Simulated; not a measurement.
# Rh3LaB, PBE with spin-orbit coupling: a self-consistent calculation at fixed positions

Program: an electronic-structure code (development build), plane waves with its own PAW datasets. The cell is strained, with displaced atoms. It was generated, and needn't be a real material.

## Input

Lengths are in Å, energies in eV and positions fractional. Keys for the starting density, mixing and convergence are left out.

```yaml
crystal:
  lattice:
    - [4.227874, 0.077902, -0.181243]
    - [0.077902, 4.263984, -0.020649]
    - [-0.181243, -0.020649, 4.365163]
  atoms:
    - { symbol: Rh, position: [0.008981, 0.473758, 0.49259], spin: 1, spin_axis: [-0.04148, -0.00473, 0.99913] }
    - { symbol: Rh, position: [0.476678, 0.956965, 0.490755], spin: 1, spin_axis: [-0.04148, -0.00473, 0.99913] }
    - { symbol: Rh, position: [0.483373, 0.516147, 0.99448], spin: 1, spin_axis: [-0.04148, -0.00473, 0.99913] }
    - { symbol: La, position: [0.98747, 0.007537, 0.002483] }
    - { symbol: B, position: [0.530371, 0.471996, 0.499362] }
kpoints:
  mp_grid: { grid: [4, 4, 4], shift: [0.0, 0.0, 0.0] }
magnetization:
  noncollinear: true
  spin_orbit: true
scf:
  occupations: { method: fermi_dirac }
hamiltonian:
  pseudopotentials: { kind: paw_fr }
  xc: pbe
basis:
  ecutwfc: 420
```

## Result

- Free energy: -25628.5870 eV per cell, -5125.7174 eV per atom (its zero depends on the PAW datasets)
- Energy extrapolated to zero smearing: -25628.5350 eV per cell
- Valence electrons: 65
- k-points at the start of the run: 64
- Spin: spinor wavefunctions, with every site's spin moment under 0.01 μB

Electrons near each atom are the smooth valence density's integral over a sphere (radii in Å: Rh 1.40, La 1.40, B 1.15). The spheres may overlap, only waves up to 11 Å⁻¹ are summed, and the values aren't ionic charges.

| Atom | Electrons |
|---|---|
| Rh 1 | 16.44 |
| Rh 2 | 16.42 |
| Rh 3 | 16.36 |
| La 4 | 8.39 |
| B 5 | 3.21 |

Long-wave Fourier components of the smooth valence density, as its integral over the cell times exp(-iG·r), in electrons:

| h k l | d, Å | Re | Im |
|---|---|---|---|
| 0 0 1 | 4.353 | -8.94 | -1.06 |
| 0 1 0 | 4.262 | -9.15 | 2.09 |
| 1 0 0 | 4.215 | -8.71 | -3.20 |
| 1 0 -1 | 3.164 | -5.36 | 1.47 |
| 0 1 -1 | 3.056 | -5.13 | 0.57 |
| 1 1 0 | 3.052 | -4.37 | -5.49 |
| 0 1 1 | 3.034 | -5.05 | -0.53 |
| 1 -1 0 | 2.944 | -5.39 | 5.79 |
| 1 0 1 | 2.908 | -5.56 | 0.74 |
| 1 1 -1 | 2.581 | 29.2 | 3.73 |
| 1 -1 -1 | 2.502 | 28.1 | -1.74 |
| 1 1 1 | 2.425 | 26.5 | 5.71 |
| 1 -1 1 | 2.380 | 26.6 | 0.55 |
| 0 0 2 | 2.177 | 25.0 | 2.04 |

This state isn't known to be the ground state.
